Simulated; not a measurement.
# Gd3Al7Ag2, PBE: a self-consistent calculation at fixed positions

Program: an electronic-structure code (development build), plane waves with its own PAW datasets. The cell is disordered. It was generated, and needn't be a real material.

## Input

Lengths are in Å, energies in eV and positions fractional. Keys for the starting density, mixing and convergence are left out.

```yaml
crystal:
  lattice:
    - [6.309061, -0.587119, -0.283423]
    - [-0.93435, 6.493475, 0.117868]
    - [-1.715048, -0.260243, 6.338083]
  atoms:
    - { symbol: Gd, position: [0.881247, 0.575005, 0.734273] }
    - { symbol: Gd, position: [0.060326, 0.563129, 0.301588] }
    - { symbol: Gd, position: [0.168978, 0.024181, 0.582844] }
    - { symbol: Al, position: [0.571859, 0.883406, 0.572675] }
    - { symbol: Al, position: [0.268001, 0.43056, 0.002632] }
    - { symbol: Al, position: [0.39722, 0.484026, 0.688608] }
    - { symbol: Al, position: [0.443937, 0.788757, 0.165791] }
    - { symbol: Al, position: [0.613362, 0.180195, 0.902218] }
    - { symbol: Al, position: [0.428995, 0.329887, 0.365597] }
    - { symbol: Al, position: [0.220804, 0.051334, 0.040208] }
    - { symbol: Ag, position: [0.808993, 0.875557, 0.045512] }
    - { symbol: Ag, position: [0.732417, 0.144371, 0.319054] }
kpoints:
  mp_grid: { grid: [3, 3, 3], shift: [0.0, 0.5, 0.0] }
magnetization:
  spin_polarized: false
scf:
  occupations: { method: fermi_dirac }
  lower_state_search: "off"
hamiltonian:
  pseudopotentials: { kind: paw }
  xc: pbe
basis:
  ecutwfc: 420
```

## Result

- Free energy: -46918.1161 eV per cell, -3909.8430 eV per atom (its zero depends on the PAW datasets)
- Energy extrapolated to zero smearing: -46916.8646 eV per cell
- Valence electrons: 113
- k-points at the start of the run: 14
- Spin: not polarised

Electrons near each atom are the smooth valence density's integral over a sphere (radii in Å: Gd 1.40, Al 1.40, Ag 1.40). The spheres may overlap, only waves up to 11 Å⁻¹ are summed, and the values aren't ionic charges.

| Atom | Electrons |
|---|---|
| Gd 1 | 15.94 |
| Gd 2 | 15.97 |
| Gd 3 | 15.97 |
| Al 4 | 2.09 |
| Al 5 | 2.42 |
| Al 6 | 2.29 |
| Al 7 | 2.27 |
| Al 8 | 2.07 |
| Al 9 | 2.30 |
| Al 10 | 2.26 |
| Ag 11 | 18.20 |
| Ag 12 | 18.26 |

Long-wave Fourier components of the smooth valence density, as its integral over the cell times exp(-iG·r), in electrons:

| h k l | d, Å | Re | Im |
|---|---|---|---|
| 0 1 0 | 6.368 | 9.84 | 7.18 |
| 0 0 1 | 6.260 | -7.84 | -11.8 |
| 1 0 0 | 5.875 | 28.5 | 19.3 |
| 1 0 -1 | 5.132 | -12.6 | 15.9 |
| 1 -1 0 | 4.952 | -8.04 | -7.71 |
| 0 1 -1 | 4.602 | 8.47 | 19.9 |
| 1 -1 -1 | 4.355 | -10.2 | -7.65 |
| 0 1 1 | 4.338 | -6.73 | 7.93 |
| 1 1 0 | 3.878 | -12.5 | 18.8 |
| 1 0 1 | 3.752 | 5.26 | 16.3 |
| 1 1 -1 | 3.713 | -37.9 | 24.4 |
| 1 -1 1 | 3.538 | 38.1 | 29.1 |
| 1 0 -2 | 3.194 | 0.25 | -4.14 |
| 0 2 0 | 3.184 | 22.0 | -18.5 |

This state isn't known to be the ground state.
